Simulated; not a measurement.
# AuMg, PBE: a self-consistent calculation at fixed positions

Program: an electronic-structure code (development build), plane waves with its own PAW datasets. The cell is a slab in vacuum. It was generated, and needn't be a real material.

## Input

Lengths are in Å, energies in eV and positions fractional. Keys for the starting density, mixing and convergence are left out.

```yaml
crystal:
  lattice:
    - [4.696164, 0.0, 0.0]
    - [-2.350152, -4.016663, 0.0]
    - [0.0, 0.0, 17.87592297]
  atoms:
    - { symbol: Au, position: [0.073267, 0.904176, 0.47549992] }
    - { symbol: Mg, position: [0.78107, 0.236407, 0.52450008] }
kpoints:
  mp_grid: { grid: [5, 5, 1], shift: [0.0, 0.0, 0.0] }
magnetization:
  spin_polarized: false
scf:
  occupations: { method: gaussian, width: 0.0498 }
  lower_state_search: "off"
hamiltonian:
  pseudopotentials: { kind: paw }
  xc: pbe
efield:
  axis: 3
  dipole_correction: true
basis:
  ecutwfc: 420
```

## Result

- Free energy: -15072.1442 eV per cell, -7536.0721 eV per atom (its zero depends on the PAW datasets)
- Energy extrapolated to zero smearing: -15072.1436 eV per cell
- Valence electrons: 29
- k-points at the start of the run: 13
- Spin: not polarised

Electrons near each atom are the smooth valence density's integral over a sphere (radii in Å: Au 1.40, Mg 1.40). The spheres may overlap, only waves up to 11 Å⁻¹ are summed, and the values aren't ionic charges.

| Atom | Electrons |
|---|---|
| Au 1 | 17.72 |
| Mg 2 | 8.75 |

Long-wave Fourier components of the smooth valence density, as its integral over the cell times exp(-iG·r), in electrons:

| h k l | d, Å | Re | Im |
|---|---|---|---|
| 0 0 1 | 17.876 | -28.2 | -1.41 |
| 0 0 2 | 8.938 | 26.1 | 2.63 |
| 0 0 3 | 5.959 | -23.0 | -3.52 |
| 0 0 4 | 4.469 | 19.2 | 3.97 |
| 1 -1 0 | 4.055 | -0.45 | -10.5 |
| 1 0 0 | 4.053 | 14.5 | 1.27 |
| 0 1 0 | 4.017 | 12.5 | 0.38 |
| 1 -1 1 | 3.955 | -1.71 | 8.00 |
| 1 -1 -1 | 3.955 | 2.67 | 12.3 |
| 1 0 1 | 3.953 | -16.2 | -2.98 |
| 1 0 -1 | 3.953 | -12.0 | 0.41 |
| 0 1 1 | 3.919 | -9.83 | -1.98 |
| 0 1 -1 | 3.919 | -14.6 | 1.33 |
| 1 -1 2 | 3.693 | 3.59 | -5.22 |

This state isn't known to be the ground state.
